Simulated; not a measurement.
# Zn2Nd2Sb4, r2SCAN: a self-consistent calculation at fixed positions

Program: an electronic-structure code (development build), plane waves with its own PAW datasets. The cell is a known structure type with other elements put in, at an estimated volume. It was generated, and needn't be a real material.

## Input

Lengths are in Å, energies in eV and positions fractional. Keys for the starting density, mixing and convergence are left out.

```yaml
crystal:
  lattice:
    - [4.235636, 0.0, 0.0]
    - [0.0, 4.235636, 0.0]
    - [0.0, 0.0, 10.481718]
  atoms:
    - { symbol: Zn, position: [0.75, 0.25, 0.0] }
    - { symbol: Zn, position: [0.25, 0.75, 0.0] }
    - { symbol: Nd, position: [0.25, 0.25, 0.7651] }
    - { symbol: Nd, position: [0.75, 0.75, 0.2349] }
    - { symbol: Sb, position: [0.25, 0.25, 0.322] }
    - { symbol: Sb, position: [0.75, 0.75, 0.678] }
    - { symbol: Sb, position: [0.75, 0.25, 0.5] }
    - { symbol: Sb, position: [0.25, 0.75, 0.5] }
kpoints:
  mp_grid: { grid: [4, 4, 2], shift: [0.0, 0.0, 0.5] }
magnetization:
  spin_polarized: false
scf:
  occupations: { method: fermi_dirac }
  lower_state_search: standard
hamiltonian:
  pseudopotentials: { kind: paw }
  xc: r2scan
basis:
  ecutwfc: 500
```

## Result

- Free energy: -47330.6953 eV per cell, -5916.3369 eV per atom (its zero depends on the PAW datasets)
- Energy extrapolated to zero smearing: -47330.3084 eV per cell
- Valence electrons: 112
- k-points at the start of the run: 16 (the crystal's symmetry wasn't imposed)
- Spin: not polarised

Electrons near each atom are the smooth valence density's integral over a sphere (radii in Å: Zn 1.40, Nd 1.40, Sb 1.40). The spheres may overlap, only waves up to 11 Å⁻¹ are summed, and the values aren't ionic charges.

| Atom | Electrons |
|---|---|
| Zn 1 | 11.04 |
| Zn 2 | 11.04 |
| Nd 3 | 11.59 |
| Nd 4 | 11.59 |
| Sb 5 | 13.43 |
| Sb 6 | 13.43 |
| Sb 7 | 13.38 |
| Sb 8 | 13.38 |

Long-wave Fourier components of the smooth valence density, as its integral over the cell times exp(-iG·r), in electrons:

| h k l | d, Å | Re | Im |
|---|---|---|---|
| 0 0 1 | 10.482 | -15.2 | 0.00 |
| 0 0 2 | 5.241 | 9.48 | 0.00 |
| 0 1 1 | 3.927 | -2.27 | 0.00 |
| 0 1 -1 | 3.927 | 2.27 | 0.00 |
| 1 0 1 | 3.927 | -2.24 | 0.00 |
| 1 0 -1 | 3.927 | 2.24 | 0.00 |
| 0 0 3 | 3.494 | 13.6 | 0.00 |
| 0 1 2 | 3.294 | 17.6 | 0.00 |
| 0 1 -2 | 3.294 | -17.6 | 0.00 |
| 1 0 2 | 3.294 | 17.7 | 0.00 |
| 1 0 -2 | 3.294 | -17.7 | 0.00 |
| 1 1 0 | 2.995 | 3.86 | 0.00 |
| 1 -1 0 | 2.995 | -3.86 | 0.00 |
| 1 1 1 | 2.880 | 5.62 | 0.00 |

This state isn't known to be the ground state.
